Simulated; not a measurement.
# Hf5Ce, LDA: a self-consistent calculation at fixed positions

Program: an electronic-structure code (development build), plane waves with its own PAW datasets. The cell is a known structure type with other elements put in, then strained and with its atoms displaced. It was generated, and needn't be a real material.

## Input

Lengths are in Å, energies in eV and positions fractional. Keys for the starting density, mixing and convergence are left out.

```yaml
crystal:
  lattice:
    - [2.950084, 4.942088, -0.002847]
    - [-2.843789, 4.880719, -0.044482]
    - [0.032367, -0.021243, 4.480757]
  atoms:
    - { symbol: Hf, position: [0.321616, 0.321832, 0.990966] }
    - { symbol: Hf, position: [0.656037, 0.674753, 0.980972] }
    - { symbol: Ce, position: [0.004197, 0.979288, 0.012552] }
    - { symbol: Hf, position: [0.497095, 0.503096, 0.510599] }
    - { symbol: Hf, position: [0.476566, 0.023998, 0.490561] }
    - { symbol: Hf, position: [0.990965, 0.483545, 0.497581] }
kpoints:
  mp_grid: { grid: [4, 4, 4], shift: [0.5, 0.0, 0.0] }
magnetization:
  spin_polarized: false
scf:
  occupations: { method: cold, width: 0.032 }
  lower_state_search: "off"
hamiltonian:
  pseudopotentials: { kind: paw }
  xc: lda
basis:
  ecutwfc: 420
```

## Result

- Free energy: -83778.7569 eV per cell, -13963.1261 eV per atom (its zero depends on the PAW datasets)
- Energy extrapolated to zero smearing: -83778.7569 eV per cell
- Valence electrons: 142
- k-points at the start of the run: 32
- Spin: not polarised

Electrons near each atom are the smooth valence density's integral over a sphere (radii in Å: Hf 1.40, Ce 1.40). The spheres may overlap, only waves up to 11 Å⁻¹ are summed, and the values aren't ionic charges.

| Atom | Electrons |
|---|---|
| Hf 1 | 24.53 |
| Hf 2 | 24.48 |
| Ce 3 | 9.37 |
| Hf 4 | 24.49 |
| Hf 5 | 24.55 |
| Hf 6 | 24.47 |

Long-wave Fourier components of the smooth valence density, as its integral over the cell times exp(-iG·r), in electrons:

| h k l | d, Å | Re | Im |
|---|---|---|---|
| 1 0 0 | 5.037 | -35.8 | -4.20 |
| 0 1 0 | 4.943 | -33.8 | -4.34 |
| 1 1 0 | 4.910 | -38.1 | -4.61 |
| 0 0 1 | 4.480 | -13.9 | 3.03 |
| 1 0 1 | 3.360 | 4.45 | -2.08 |
| 0 1 -1 | 3.349 | 8.80 | 8.77 |
| 1 0 -1 | 3.335 | 6.46 | 3.04 |
| 1 1 -1 | 3.326 | 2.13 | 1.42 |
| 1 1 1 | 3.294 | 4.30 | 2.37 |
| 0 1 1 | 3.291 | 6.27 | 0.82 |
| 1 -1 0 | 2.896 | 22.0 | -2.20 |
| 2 1 0 | 2.877 | 21.0 | 3.93 |
| 1 2 0 | 2.824 | 20.0 | 11.2 |
| 2 0 0 | 2.518 | 32.8 | 4.39 |

This state isn't known to be the ground state.
